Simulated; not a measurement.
# Bi15, r2SCAN: a self-consistent calculation at fixed positions

Program: an electronic-structure code (development build), plane waves with its own PAW datasets. The system is an isolated atom, molecule or cluster in a periodic box.

## Input

Lengths are in Å, energies in eV and positions fractional. Keys for the starting density, mixing and convergence are left out.

```yaml
crystal:
  lattice:
    - [15.672062, 0.0, 0.0]
    - [0.0, 15.32709, 0.0]
    - [0.0, 0.0, 15.674713]
  atoms:
    - { symbol: Bi, position: [0.426566787, 0.700547143, 0.536123405] }
    - { symbol: Bi, position: [0.292861319, 0.554814097, 0.63369459] }
    - { symbol: Bi, position: [0.62625897, 0.683362962, 0.621702888] }
    - { symbol: Bi, position: [0.498547697, 0.536446534, 0.707188218] }
    - { symbol: Bi, position: [0.41972776, 0.667434517, 0.322144686] }
    - { symbol: Bi, position: [0.306379729, 0.512764098, 0.421659296] }
    - { symbol: Bi, position: [0.629921652, 0.642313423, 0.403027173] }
    - { symbol: Bi, position: [0.498641191, 0.499051493, 0.498240236] }
    - { symbol: Bi, position: [0.365660797, 0.352737208, 0.596526723] }
    - { symbol: Bi, position: [0.696423054, 0.489133116, 0.576361682] }
    - { symbol: Bi, position: [0.572069968, 0.334601383, 0.665682017] }
    - { symbol: Bi, position: [0.49807896, 0.459112762, 0.292811782] }
    - { symbol: Bi, position: [0.377693878, 0.317365073, 0.382005651] }
    - { symbol: Bi, position: [0.707138681, 0.455683745, 0.375830041] }
    - { symbol: Bi, position: [0.572230554, 0.299452857, 0.453300469] }
kpoints:
  mp_grid: { grid: [1, 1, 1], shift: [0.0, 0.0, 0.0] }
magnetization:
  spin_polarized: false
scf:
  occupations: { method: fermi_dirac }
  lower_state_search: "off"
hamiltonian:
  pseudopotentials: { kind: paw }
  xc: r2scan
basis:
  ecutwfc: 500
```

## Result

- Free energy: -186155.5079 eV per cell, -12410.3672 eV per atom (its zero depends on the PAW datasets)
- Energy extrapolated to zero smearing: -186155.2429 eV per cell
- Valence electrons: 225
- k-points at the start of the run: 1
- Spin: not polarised

Electrons near each atom are the smooth valence density's integral over a sphere (radii in Å: Bi 1.40). The spheres may overlap, only waves up to 11 Å⁻¹ are summed, and the values aren't ionic charges.

| Atom | Electrons |
|---|---|
| Bi 1 | 12.69 |
| Bi 2 | 12.70 |
| Bi 3 | 12.71 |
| Bi 4 | 12.70 |
| Bi 5 | 12.69 |
| Bi 6 | 12.71 |
| Bi 7 | 12.70 |
| Bi 8 | 12.71 |
| Bi 9 | 12.69 |
| Bi 10 | 12.73 |
| Bi 11 | 12.70 |
| Bi 12 | 12.71 |
| Bi 13 | 12.74 |
| Bi 14 | 12.74 |
| Bi 15 | 12.71 |

Long-wave Fourier components of the smooth valence density, as its integral over the cell times exp(-iG·r), in electrons:

| h k l | d, Å | Re | Im |
|---|---|---|---|
| 0 0 1 | 15.675 | -155 | -0.97 |
| 1 0 0 | 15.672 | -154 | -1.15 |
| 0 1 0 | 15.327 | -153 | 0.48 |
| 1 0 1 | 11.083 | 99.5 | 1.07 |
| 1 0 -1 | 11.083 | 105 | -1.61 |
| 0 1 1 | 10.959 | 101 | 0.99 |
| 0 1 -1 | 10.959 | 105 | 0.17 |
| 1 1 0 | 10.958 | 97.5 | 0.73 |
| 1 -1 0 | 10.958 | 99.9 | -0.39 |
| 1 1 1 | 8.981 | -64.0 | -1.57 |
| 1 1 -1 | 8.981 | -55.5 | 1.32 |
| 1 -1 1 | 8.981 | -66.8 | 1.97 |
| 1 -1 -1 | 8.981 | -62.5 | 1.46 |
| 0 0 2 | 7.837 | 23.8 | 0.97 |

This state isn't known to be the ground state.
